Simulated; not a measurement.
# Ni4Si2O8, PBE +U: a self-consistent calculation at fixed positions

Program: an electronic-structure code (development build), plane waves with its own PAW datasets. The cell matches entry 9005820 of the Crystallography Open Database, at 1.044 times its volume per atom.

## Input

Lengths are in Å, energies in eV and positions fractional. Keys for the starting density, mixing and convergence are left out.

```yaml
crystal:
  lattice:
    - [0.0, 4.10235458, 4.10235458]
    - [4.10235458, 0.0, 4.10235458]
    - [4.10235458, 4.10235458, 0.0]
  atoms:
    - { symbol: Ni, position: [0.625, 0.625, 0.625] }
    - { symbol: Ni, position: [0.125, 0.625, 0.625] }
    - { symbol: Ni, position: [0.625, 0.625, 0.125] }
    - { symbol: Ni, position: [0.625, 0.125, 0.625] }
    - { symbol: Si, position: [0.0, 0.0, 0.0] }
    - { symbol: Si, position: [0.25, 0.25, 0.25] }
    - { symbol: O, position: [0.3685, 0.3685, 0.3685] }
    - { symbol: O, position: [0.3555, 0.8815, 0.8815] }
    - { symbol: O, position: [0.3685, 0.3685, 0.8945] }
    - { symbol: O, position: [0.8815, 0.3555, 0.8815] }
    - { symbol: O, position: [0.8945, 0.3685, 0.3685] }
    - { symbol: O, position: [0.8815, 0.8815, 0.8815] }
    - { symbol: O, position: [0.3685, 0.8945, 0.3685] }
    - { symbol: O, position: [0.8815, 0.8815, 0.3555] }
kpoints:
  mp_grid: { grid: [4, 4, 4], shift: [0.0, 0.0, 0.0] }
magnetization:
  spin_polarized: true
scf:
  occupations: { method: fermi_dirac }
hamiltonian:
  pseudopotentials: { kind: paw }
  xc: pbe
  hubbard:
    projectors: all-electron-ortho-atomic
    sites: [{ species: Ni, l: d, u_eff: 3.88 }]
basis:
  ecutwfc: 420
```

## Result

- Free energy: -29168.4663 eV per cell, -2083.4619 eV per atom (its zero depends on the PAW datasets)
- Energy extrapolated to zero smearing: -29168.4663 eV per cell
- Valence electrons: 128
- k-points at the start of the run: 8
- Spin: collinear
- Total spin moment of the cell: about 8.0 μB

Electrons near each atom are the smooth valence density's integral over a sphere (radii in Å: Ni 1.38, Si 1.40, O 0.95). The spheres may overlap, only waves up to 11 Å⁻¹ are summed, and the values aren't ionic charges. The spin moments are the program's own, from other spheres that don't overlap.

| Atom | Electrons | Spin moment, μB |
|---|---|---|
| Ni 1 | 17.48 | 1.67 |
| Ni 2 | 17.48 | 1.67 |
| Ni 3 | 17.48 | 1.67 |
| Ni 4 | 17.48 | 1.67 |
| Si 5 | 6.30 | 0.01 |
| Si 6 | 6.30 | 0.01 |
| O 7 | 5.80 | 0.12 |
| O 8 | 5.80 | 0.12 |
| O 9 | 5.80 | 0.12 |
| O 10 | 5.80 | 0.12 |
| O 11 | 5.80 | 0.12 |
| O 12 | 5.80 | 0.12 |
| O 13 | 5.80 | 0.12 |
| O 14 | 5.80 | 0.12 |

Long-wave Fourier components of the smooth valence density, as its integral over the cell times exp(-iG·r), in electrons:

| h k l | d, Å | Re | Im |
|---|---|---|---|
| 0 0 1 | 4.737 | -18.1 | 18.1 |
| 0 1 0 | 4.737 | -18.1 | 18.1 |
| 1 0 0 | 4.737 | -18.1 | 18.1 |
| 1 1 1 | 4.737 | -18.1 | -18.1 |
| 0 1 -1 | 2.901 | 1.76 | 0.00 |
| 1 0 -1 | 2.901 | 1.76 | 0.00 |
| 1 1 2 | 2.901 | 1.76 | 0.00 |
| 1 2 1 | 2.901 | 1.76 | 0.00 |
| 1 -1 0 | 2.901 | 1.76 | 0.00 |
| 2 1 1 | 2.901 | 1.76 | 0.00 |
| 0 1 2 | 2.474 | 18.1 | 18.1 |
| 0 2 1 | 2.474 | 18.1 | 18.1 |
| 1 0 2 | 2.474 | 18.1 | 18.1 |
| 1 1 -1 | 2.474 | 18.1 | -18.1 |

This state isn't known to be the ground state.
